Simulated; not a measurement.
# Co2Zr2O8, r2SCAN +U: a self-consistent calculation at fixed positions

Program: an electronic-structure code (development build), plane waves with its own PAW datasets. The cell is a known structure type with other elements put in, at an estimated volume. It was generated, and needn't be a real material.

## Input

Lengths are in Å, energies in eV and positions fractional. Keys for the starting density, mixing and convergence are left out.

```yaml
crystal:
  lattice:
    - [-3.137112, 3.356812, 3.137112]
    - [3.137112, -3.356812, 3.137112]
    - [3.137112, 3.356812, -3.137112]
  atoms:
    - { symbol: Co, position: [0.5, 0.5, 0.0] }
    - { symbol: Co, position: [0.0, 0.5, 0.5] }
    - { symbol: Zr, position: [0.275, 0.025, 0.25] }
    - { symbol: Zr, position: [0.725, 0.975, 0.75] }
    - { symbol: O, position: [0.283, 0.329, 0.546] }
    - { symbol: O, position: [0.283, 0.737, 0.954] }
    - { symbol: O, position: [0.717, 0.263, 0.046] }
    - { symbol: O, position: [0.717, 0.671, 0.454] }
    - { symbol: O, position: [0.185, 0.201, 0.984] }
    - { symbol: O, position: [0.717, 0.201, 0.516] }
    - { symbol: O, position: [0.815, 0.799, 0.016] }
    - { symbol: O, position: [0.283, 0.799, 0.484] }
kpoints:
  mp_grid: { grid: [4, 4, 4], shift: [0.0, 0.0, 0.0] }
magnetization:
  spin_polarized: false
scf:
  occupations: { method: fermi_dirac, width: 0.0237 }
  lower_state_search: "off"
hamiltonian:
  pseudopotentials: { kind: paw }
  xc: r2scan
  hubbard:
    projectors: all-electron-ortho-atomic
    sites: [{ species: Zr, l: d, u_eff: 1.59 }]
basis:
  ecutwfc: 500
```

## Result

- Free energy: -23200.6329 eV per cell, -1933.3861 eV per atom (its zero depends on the PAW datasets)
- Energy extrapolated to zero smearing: -23200.6234 eV per cell
- Valence electrons: 106
- k-points at the start of the run: 18
- Spin: not polarised

Electrons near each atom are the smooth valence density's integral over a sphere (radii in Å: Co 1.39, Zr 1.40, O 0.95). The spheres may overlap, only waves up to 11 Å⁻¹ are summed, and the values aren't ionic charges.

| Atom | Electrons |
|---|---|
| Co 1 | 16.85 |
| Co 2 | 16.85 |
| Zr 3 | 10.92 |
| Zr 4 | 10.92 |
| O 5 | 5.73 |
| O 6 | 5.73 |
| O 7 | 5.73 |
| O 8 | 5.73 |
| O 9 | 5.75 |
| O 10 | 5.75 |
| O 11 | 5.75 |
| O 12 | 5.75 |

Eigenvalues of the Hubbard occupation matrices (for one spin):

- Zr 3 4d: 0.12 0.19 0.20 0.25 0.30
- Zr 4 4d: 0.12 0.19 0.20 0.25 0.30

Long-wave Fourier components of the smooth valence density, as its integral over the cell times exp(-iG·r), in electrons:

| h k l | d, Å | Re | Im |
|---|---|---|---|
| 0 1 -1 | 4.584 | 4.91 | 0.00 |
| 1 0 0 | 4.584 | -4.91 | 0.00 |
| 0 1 0 | 4.436 | -12.0 | 0.00 |
| 1 0 -1 | 4.436 | -12.0 | 0.00 |
| 1 -1 1 | 3.357 | 12.6 | 0.00 |
| 1 1 -1 | 3.137 | 38.5 | 0.00 |
| 1 -1 -1 | 3.137 | 40.3 | 0.00 |
| 0 1 -2 | 2.677 | -23.9 | 0.00 |
| 1 0 1 | 2.677 | -23.9 | 0.00 |
| 1 -2 1 | 2.677 | -23.9 | 0.00 |
| 2 -1 0 | 2.677 | -23.9 | 0.00 |
| 0 1 1 | 2.589 | 2.82 | 0.00 |
| 0 2 -1 | 2.589 | 0.30 | 0.00 |
| 1 0 -2 | 2.589 | -2.82 | 0.00 |

This state isn't known to be the ground state.
